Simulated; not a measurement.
# Ga2Se4Tl2, r2SCAN: a self-consistent calculation at fixed positions

Program: an electronic-structure code (development build), plane waves with its own PAW datasets. The cell is a known structure type with other elements put in, at an estimated volume. It was generated, and needn't be a real material.

## Input

Lengths are in Å, energies in eV and positions fractional. Keys for the starting density, mixing and convergence are left out.

```yaml
crystal:
  lattice:
    - [0.0, 0.0, 6.553993]
    - [4.023569, -4.023569, 3.276996]
    - [4.023569, 4.023569, -3.276996]
  atoms:
    - { symbol: Ga, position: [0.75, 0.5, 0.5] }
    - { symbol: Ga, position: [0.25, 0.5, 0.5] }
    - { symbol: Se, position: [0.67, 0.5, 0.84] }
    - { symbol: Se, position: [0.17, 0.16, 0.5] }
    - { symbol: Se, position: [0.33, 0.5, 0.16] }
    - { symbol: Se, position: [0.83, 0.84, 0.5] }
    - { symbol: Tl, position: [0.25, 0.0, 0.0] }
    - { symbol: Tl, position: [0.75, 0.0, 0.0] }
kpoints:
  mp_grid: { grid: [4, 3, 3], shift: [0.0, 0.5, 0.5] }
magnetization:
  spin_polarized: false
scf:
  occupations: { method: fermi_dirac }
  lower_state_search: "off"
hamiltonian:
  pseudopotentials: { kind: paw }
  xc: r2scan
basis:
  ecutwfc: 500
```

## Result

- Free energy: -52415.3603 eV per cell, -6551.9200 eV per atom (its zero depends on the PAW datasets)
- Energy extrapolated to zero smearing: -52415.3597 eV per cell
- Valence electrons: 116
- k-points at the start of the run: 14
- Spin: not polarised

Electrons near each atom are the smooth valence density's integral over a sphere (radii in Å: Ga 1.40, Se 1.40, Tl 1.40). The spheres may overlap, only waves up to 11 Å⁻¹ are summed, and the values aren't ionic charges.

| Atom | Electrons |
|---|---|
| Ga 1 | 11.88 |
| Ga 2 | 11.88 |
| Se 3 | 14.98 |
| Se 4 | 14.98 |
| Se 5 | 14.98 |
| Se 6 | 14.98 |
| Tl 7 | 11.11 |
| Tl 8 | 11.11 |

Long-wave Fourier components of the smooth valence density, as its integral over the cell times exp(-iG·r), in electrons:

| h k l | d, Å | Re | Im |
|---|---|---|---|
| 0 0 1 | 5.690 | -14.8 | 0.00 |
| 0 1 0 | 5.690 | -14.8 | 0.00 |
| 0 1 -1 | 4.024 | 11.0 | 0.00 |
| 0 1 1 | 4.024 | 11.0 | 0.00 |
| 2 1 -1 | 3.277 | 12.4 | 0.00 |
| 1 0 1 | 3.155 | -33.3 | 0.00 |
| 1 0 -2 | 3.155 | 33.3 | 0.00 |
| 1 1 1 | 3.155 | 33.3 | 0.00 |
| 1 1 -2 | 3.155 | -33.3 | 0.00 |
| 1 2 0 | 3.155 | -33.3 | 0.00 |
| 1 2 -1 | 3.155 | 33.3 | 0.00 |
| 1 -1 0 | 3.155 | 33.3 | 0.00 |
| 1 -1 -1 | 3.155 | -33.3 | 0.00 |
| 0 0 2 | 2.845 | 42.4 | 0.00 |

This state isn't known to be the ground state.
